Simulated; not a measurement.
# Hg2Gd3N3, a composed functional: a self-consistent calculation at fixed positions

Program: an electronic-structure code (development build), plane waves with its own PAW datasets. The cell is a stack of two films. It was generated, and needn't be a real material.

## Input

Lengths are in Å, energies in eV and positions fractional. Keys for the starting density, mixing and convergence are left out.

```yaml
crystal:
  lattice:
    - [3.444351, -0.046371, 0.030851]
    - [-1.486031, 3.117867, 0.017866]
    - [0.133156, 0.147189, 14.529845]
  atoms:
    - { symbol: Hg, position: [0.62108, 0.870346, 0.067163] }
    - { symbol: Hg, position: [0.05704, 0.357634, 0.282749] }
    - { symbol: Gd, position: [0.482524, 0.779435, 0.448778] }
    - { symbol: Gd, position: [0.108936, 0.059697, 0.637036] }
    - { symbol: Gd, position: [0.917269, 0.486368, 0.862936] }
    - { symbol: "N", position: [0.764968, 0.43941, 0.547424] }
    - { symbol: "N", position: [0.477351, 0.773686, 0.735447] }
    - { symbol: "N", position: [0.118868, 0.138369, 0.953381] }
kpoints:
  mp_grid: { grid: [6, 6, 2], shift: [0.5, 0.5, 0.0] }
magnetization:
  spin_polarized: false
scf:
  occupations: { method: fermi_dirac }
  lower_state_search: standard
hamiltonian:
  pseudopotentials: { kind: paw }
  xc: { exchange: r2scan, correlation: pbesol }
basis:
  ecutwfc: 500
```

## Result

- Free energy: -56896.1045 eV per cell, -7112.0131 eV per atom (its zero depends on the PAW datasets)
- Energy extrapolated to zero smearing: -56895.9303 eV per cell
- Valence electrons: 109
- k-points at the start of the run: 36
- Spin: not polarised

Electrons near each atom are the smooth valence density's integral over a sphere (radii in Å: Hg 1.40, Gd 1.40, N 1.02). The spheres may overlap, only waves up to 11 Å⁻¹ are summed, and the values aren't ionic charges.

| Atom | Electrons |
|---|---|
| Hg 1 | 18.46 |
| Hg 2 | 18.56 |
| Gd 3 | 16.00 |
| Gd 4 | 15.94 |
| Gd 5 | 15.95 |
| N 6 | 4.90 |
| N 7 | 4.72 |
| N 8 | 4.80 |

Long-wave Fourier components of the smooth valence density, as its integral over the cell times exp(-iG·r), in electrons:

| h k l | d, Å | Re | Im |
|---|---|---|---|
| 0 0 1 | 14.526 | -3.17 | 1.66 |
| 0 0 2 | 7.263 | 6.57 | 2.29 |
| 0 0 3 | 4.842 | 7.68 | 3.64 |
| 0 0 4 | 3.631 | -4.96 | -11.8 |
| 0 1 0 | 3.097 | 1.47 | 4.60 |
| 1 0 0 | 3.089 | 9.02 | 2.38 |
| 0 1 1 | 3.042 | -1.56 | 4.05 |
| 1 0 1 | 3.037 | 2.51 | 18.2 |
| 0 1 -1 | 3.017 | 0.90 | -2.45 |
| 1 0 -1 | 3.006 | 2.31 | 5.88 |
| 1 -1 0 | 2.929 | -5.53 | 27.0 |
| 0 0 5 | 2.905 | -17.9 | -35.6 |
| 1 -1 1 | 2.874 | 18.5 | 6.14 |
| 0 1 2 | 2.870 | 15.5 | -7.91 |

This state isn't known to be the ground state.
